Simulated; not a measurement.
# Co2O2Cl2, a composed functional: a self-consistent calculation at fixed positions

Program: an electronic-structure code (development build), plane waves with its own PAW datasets. The cell is a known structure type with other elements put in, at an estimated volume. It was generated, and needn't be a real material.

## Input

Lengths are in Å, energies in eV and positions fractional. Keys for the starting density, mixing and convergence are left out.

```yaml
crystal:
  lattice:
    - [3.562744, 0.0, 0.0]
    - [0.0, 3.552902, 0.0]
    - [0.0, 0.0, 7.548688]
  atoms:
    - { symbol: Co, position: [0.0, 0.5, 0.07], spin: 3.0 }
    - { symbol: Co, position: [0.5, 0.0, 0.93], spin: 3.0 }
    - { symbol: O, position: [0.0, 0.0, 0.94] }
    - { symbol: O, position: [0.5, 0.5, 0.06] }
    - { symbol: Cl, position: [0.0, 0.0, 0.3] }
    - { symbol: Cl, position: [0.5, 0.5, 0.7] }
kpoints:
  mp_grid: { grid: [5, 5, 3], shift: [0, 0, 0] }
magnetization:
  spin_polarized: true
scf:
  occupations: { method: fermi_dirac }
hamiltonian:
  pseudopotentials: { kind: paw }
  xc: { preset: r2scan0, exx: 0.275 }
basis:
  ecutwfc: 500
```

## Result

- Free energy: -13560.7985 eV per cell, -2260.1331 eV per atom (its zero depends on the PAW datasets)
- Energy extrapolated to zero smearing: -13560.7980 eV per cell
- Valence electrons: 60
- k-points at the start of the run: 18
- Spin: collinear
- Total spin moment of the cell: about 8.0 μB

Electrons near each atom are the smooth valence density's integral over a sphere (radii in Å: Co 1.39, O 0.95, Cl 1.28). The spheres may overlap, only waves up to 11 Å⁻¹ are summed, and the values aren't ionic charges. The spin moments are the program's own, from other spheres that don't overlap.

| Atom | Electrons | Spin moment, μB |
|---|---|---|
| Co 1 | 17.27 | 2.99 |
| Co 2 | 17.27 | 2.99 |
| O 3 | 5.92 | 0.47 |
| O 4 | 5.92 | 0.47 |
| Cl 5 | 6.21 | 0.28 |
| Cl 6 | 6.21 | 0.28 |

Long-wave Fourier components of the smooth valence density, as its integral over the cell times exp(-iG·r), in electrons:

| h k l | d, Å | Re | Im |
|---|---|---|---|
| 0 0 1 | 7.549 | 35.4 | 0.00 |
| 0 0 2 | 3.774 | 17.0 | 0.00 |
| 1 0 1 | 3.222 | 0.00 | -14.6 |
| 1 0 -1 | 3.222 | 0.00 | 14.6 |
| 0 1 1 | 3.215 | 0.00 | 6.85 |
| 0 1 -1 | 3.215 | 0.00 | -6.85 |
| 1 0 2 | 2.591 | 0.00 | -8.92 |
| 1 0 -2 | 2.591 | 0.00 | 8.92 |
| 0 1 2 | 2.587 | 0.00 | 26.1 |
| 0 1 -2 | 2.587 | 0.00 | -26.1 |
| 0 0 3 | 2.516 | 13.0 | 0.00 |
| 1 1 0 | 2.516 | -9.22 | 0.00 |
| 1 -1 0 | 2.516 | -9.22 | 0.00 |
| 1 1 1 | 2.387 | -13.9 | -0.01 |

This state isn't known to be the ground state. A hybrid can settle in a wrong state on a partly filled d or f shell, so these values are doubtful.
